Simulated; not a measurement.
# Cu2Yb2Ge2, r2SCAN: a self-consistent calculation at fixed positions

Program: an electronic-structure code (development build), plane waves with its own PAW datasets. The cell matches entry 1535248 of the Crystallography Open Database, at 1.007 times its volume per atom.

## Input

Lengths are in Å, energies in eV and positions fractional. Keys for the starting density, mixing and convergence are left out.

```yaml
crystal:
  lattice:
    - [4.22351537, 0.0, 0.0]
    - [-2.11175769, 3.65766695, 0.0]
    - [0.0, 0.0, 7.05556406]
  atoms:
    - { symbol: Cu, position: [0.3333, 0.6667, 0.7119] }
    - { symbol: Cu, position: [0.6666, 0.3333, 0.2119] }
    - { symbol: Yb, position: [0.0, 0.0, 0.0] }
    - { symbol: Yb, position: [0.0, 0.0, 0.5] }
    - { symbol: Ge, position: [0.3333, 0.6667, 0.2752] }
    - { symbol: Ge, position: [0.6666, 0.3333, 0.7752] }
kpoints:
  mp_grid: { grid: [5, 5, 3], shift: [0.0, 0.0, 0.5] }
magnetization:
  spin_polarized: true
scf:
  occupations: { method: fermi_dirac, width: 0.1457 }
hamiltonian:
  pseudopotentials: { kind: paw }
  xc: r2scan
basis:
  ecutwfc: 500
```

## Result

- Free energy: -49483.7837 eV per cell, -8247.2973 eV per atom (its zero depends on the PAW datasets)
- Energy extrapolated to zero smearing: -49483.5043 eV per cell
- Valence electrons: 114
- k-points at the start of the run: 24
- Spin: collinear
- Total spin moment of the cell: about 0.6 μB

Electrons near each atom are the smooth valence density's integral over a sphere (radii in Å: Cu 1.40, Yb 1.40, Ge 1.40). The spheres may overlap, only waves up to 11 Å⁻¹ are summed, and the values aren't ionic charges. The spin moments are the program's own, from other spheres that don't overlap.

| Atom | Electrons | Spin moment, μB |
|---|---|---|
| Cu 1 | 18.79 | 0.01 |
| Cu 2 | 18.79 | 0.01 |
| Yb 3 | 22.09 | 0.27 |
| Yb 4 | 22.09 | 0.27 |
| Ge 5 | 13.24 | 0.01 |
| Ge 6 | 13.24 | 0.01 |

Long-wave Fourier components of the smooth valence density, as its integral over the cell times exp(-iG·r), in electrons:

| h k l | d, Å | Re | Im |
|---|---|---|---|
| 1 0 0 | 3.658 | 9.81 | -0.01 |
| 1 -1 0 | 3.658 | 9.81 | -0.01 |
| 0 1 0 | 3.658 | 9.83 | 0.00 |
| 0 0 2 | 3.528 | -12.0 | -7.75 |
| 1 0 1 | 3.247 | 8.02 | 9.02 |
| 1 0 -1 | 3.247 | -8.03 | 9.02 |
| 1 -1 1 | 3.247 | -8.02 | -9.02 |
| 1 -1 -1 | 3.247 | 8.03 | -9.02 |
| 0 1 1 | 3.247 | -8.02 | -9.02 |
| 0 1 -1 | 3.247 | 8.02 | -9.02 |
| 1 0 2 | 2.539 | 49.5 | 3.43 |
| 1 0 -2 | 2.539 | 49.5 | -3.42 |
| 1 -1 2 | 2.539 | 49.5 | 3.43 |
| 1 -1 -2 | 2.539 | 49.5 | -3.42 |

This state isn't known to be the ground state.
